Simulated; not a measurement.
# O2La2N, r2SCAN: a self-consistent calculation at fixed positions

Program: an electronic-structure code (development build), plane waves with its own PAW datasets. The cell is a known structure type with other elements put in, at an estimated volume. It was generated, and needn't be a real material.

## Input

Lengths are in Å, energies in eV and positions fractional. Keys for the starting density, mixing and convergence are left out.

```yaml
crystal:
  lattice:
    - [3.929364, 0.0, 0.0]
    - [-1.964682, 3.402932, 0.0]
    - [0.0, 0.0, 6.733973]
  atoms:
    - { symbol: O, position: [0.6667, 0.3333, 0.6287] }
    - { symbol: O, position: [0.3333, 0.6667, 0.3713] }
    - { symbol: La, position: [0.66667, 0.33333, 0.27929] }
    - { symbol: La, position: [0.33333, 0.66667, 0.72071] }
    - { symbol: "N", position: [0.0, 0.0, 0.0] }
kpoints:
  mp_grid: { grid: [5, 5, 3], shift: [0.0, 0.0, 0.0] }
magnetization:
  spin_polarized: false
scf:
  occupations: { method: fermi_dirac }
  lower_state_search: "off"
hamiltonian:
  pseudopotentials: { kind: paw }
  xc: r2scan
basis:
  ecutwfc: 500
```

## Result

- Free energy: -14058.4651 eV per cell, -2811.6930 eV per atom (its zero depends on the PAW datasets)
- Energy extrapolated to zero smearing: -14058.3817 eV per cell
- Valence electrons: 39
- k-points at the start of the run: 24
- Spin: not polarised

Electrons near each atom are the smooth valence density's integral over a sphere (radii in Å: O 0.95, La 1.40, N 1.02). The spheres may overlap, only waves up to 11 Å⁻¹ are summed, and the values aren't ionic charges.

| Atom | Electrons |
|---|---|
| O 1 | 5.77 |
| O 2 | 5.77 |
| La 3 | 8.27 |
| La 4 | 8.27 |
| N 5 | 4.47 |

Long-wave Fourier components of the smooth valence density, as its integral over the cell times exp(-iG·r), in electrons:

| h k l | d, Å | Re | Im |
|---|---|---|---|
| 0 0 1 | 6.734 | -6.33 | 0.00 |
| 0 1 0 | 3.403 | -6.08 | 0.00 |
| 1 0 0 | 3.403 | -6.08 | 0.00 |
| 1 -1 0 | 3.403 | -6.08 | 0.00 |
| 0 0 2 | 3.367 | -5.73 | 0.00 |
| 0 1 1 | 3.037 | 6.30 | 0.00 |
| 0 1 -1 | 3.037 | 8.74 | 0.00 |
| 1 0 1 | 3.037 | 8.74 | 0.00 |
| 1 0 -1 | 3.037 | 6.30 | 0.00 |
| 1 -1 1 | 3.037 | 6.30 | 0.00 |
| 1 -1 -1 | 3.037 | 8.74 | 0.00 |
| 0 1 2 | 2.393 | 0.14 | 0.00 |
| 0 1 -2 | 2.393 | 10.1 | 0.00 |
| 1 0 2 | 2.393 | 10.1 | 0.00 |

This state isn't known to be the ground state.
